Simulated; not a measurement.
# Fe2W2O8, PBE +U: a self-consistent calculation at fixed positions

Program: an electronic-structure code (development build), plane waves with its own PAW datasets. The cell matches entry 9008124 of the Crystallography Open Database, at 1.049 times its volume per atom.

## Input

Lengths are in Å, energies in eV and positions fractional. Keys for the starting density, mixing and convergence are left out.

```yaml
crystal:
  lattice:
    - [4.80534539, 0.0, 0.0]
    - [0.0, 5.79384456, 0.0]
    - [0.0, 0.0, 5.03088168]
  atoms:
    - { symbol: Fe, position: [0.5, 0.6744, 0.25], spin: 4.0 }
    - { symbol: Fe, position: [0.5, 0.3256, 0.75], spin: -4.0 }
    - { symbol: W, position: [0.0, 0.1799, 0.25], spin: 1.0 }
    - { symbol: W, position: [0.0, 0.8201, 0.75], spin: -1.0 }
    - { symbol: O, position: [0.2159, 0.105, 0.566], spin: 0.0 }
    - { symbol: O, position: [0.7841, 0.105, 0.934], spin: 0.0 }
    - { symbol: O, position: [0.7841, 0.895, 0.434], spin: 0.0 }
    - { symbol: O, position: [0.2159, 0.895, 0.066], spin: 0.0 }
    - { symbol: O, position: [0.2538, 0.3744, 0.1096], spin: 0.0 }
    - { symbol: O, position: [0.7462, 0.3744, 0.3904], spin: 0.0 }
    - { symbol: O, position: [0.7462, 0.6256, 0.8904], spin: 0.0 }
    - { symbol: O, position: [0.2538, 0.6256, 0.6096], spin: 0.0 }
kpoints:
  mp_grid: { grid: [4, 3, 4], shift: [0.5, 0.0, 0.5] }
magnetization:
  spin_polarized: true
scf:
  occupations: { method: fermi_dirac }
hamiltonian:
  pseudopotentials: { kind: paw }
  xc: pbe
  hubbard:
    projectors: all-electron-ortho-atomic
    sites:
      - { species: Fe, l: d, u_eff: 5.41 }
      - { species: W, l: d, u_eff: 1.88 }
basis:
  ecutwfc: 420
```

## Result

- Free energy: -34265.0509 eV per cell, -2855.4209 eV per atom (its zero depends on the PAW datasets)
- Energy extrapolated to zero smearing: -34265.0509 eV per cell
- Valence electrons: 108
- k-points at the start of the run: 16
- Spin: collinear
- Total spin moment of the cell: about 0.0 μB

Electrons near each atom are the smooth valence density's integral over a sphere (radii in Å: Fe 1.40, W 1.40, O 0.95). The spheres may overlap, only waves up to 11 Å⁻¹ are summed, and the values aren't ionic charges. The spin moments are the program's own, from other spheres that don't overlap.

| Atom | Electrons | Spin moment, μB |
|---|---|---|
| Fe 1 | 15.18 | 3.45 |
| Fe 2 | 15.18 | -3.45 |
| W 3 | 13.38 | -0.01 |
| W 4 | 13.38 | 0.01 |
| O 5 | 5.77 | -0.01 |
| O 6 | 5.77 | -0.01 |
| O 7 | 5.77 | 0.01 |
| O 8 | 5.77 | 0.01 |
| O 9 | 5.77 | 0.00 |
| O 10 | 5.77 | 0.00 |
| O 11 | 5.77 | 0.00 |
| O 12 | 5.77 | 0.00 |

Long-wave Fourier components of the smooth valence density, as the integral over the cell of the density times exp(-iG·r), in electrons:

| h k l | d, Å | Re | Im |
|---|---|---|---|
| 0 1 0 | 5.794 | -1.46 | 0.00 |
| 1 0 0 | 4.805 | -2.57 | 0.00 |
| 0 1 1 | 3.799 | 2.28 | 0.00 |
| 0 1 -1 | 3.799 | -2.28 | 0.00 |
| 1 1 0 | 3.699 | 22.3 | 0.00 |
| 1 -1 0 | 3.699 | 22.3 | 0.00 |
| 1 1 1 | 2.980 | -31.6 | 0.00 |
| 1 1 -1 | 2.980 | 31.5 | 0.00 |
| 1 -1 1 | 2.980 | 31.6 | 0.00 |
| 1 -1 -1 | 2.980 | -31.5 | 0.00 |
| 0 2 0 | 2.897 | -17.4 | 0.00 |
| 0 0 2 | 2.515 | -18.1 | 0.00 |
| 0 2 1 | 2.510 | -9.15 | 0.00 |
| 0 2 -1 | 2.510 | 9.15 | 0.00 |

This state isn't known to be the ground state.
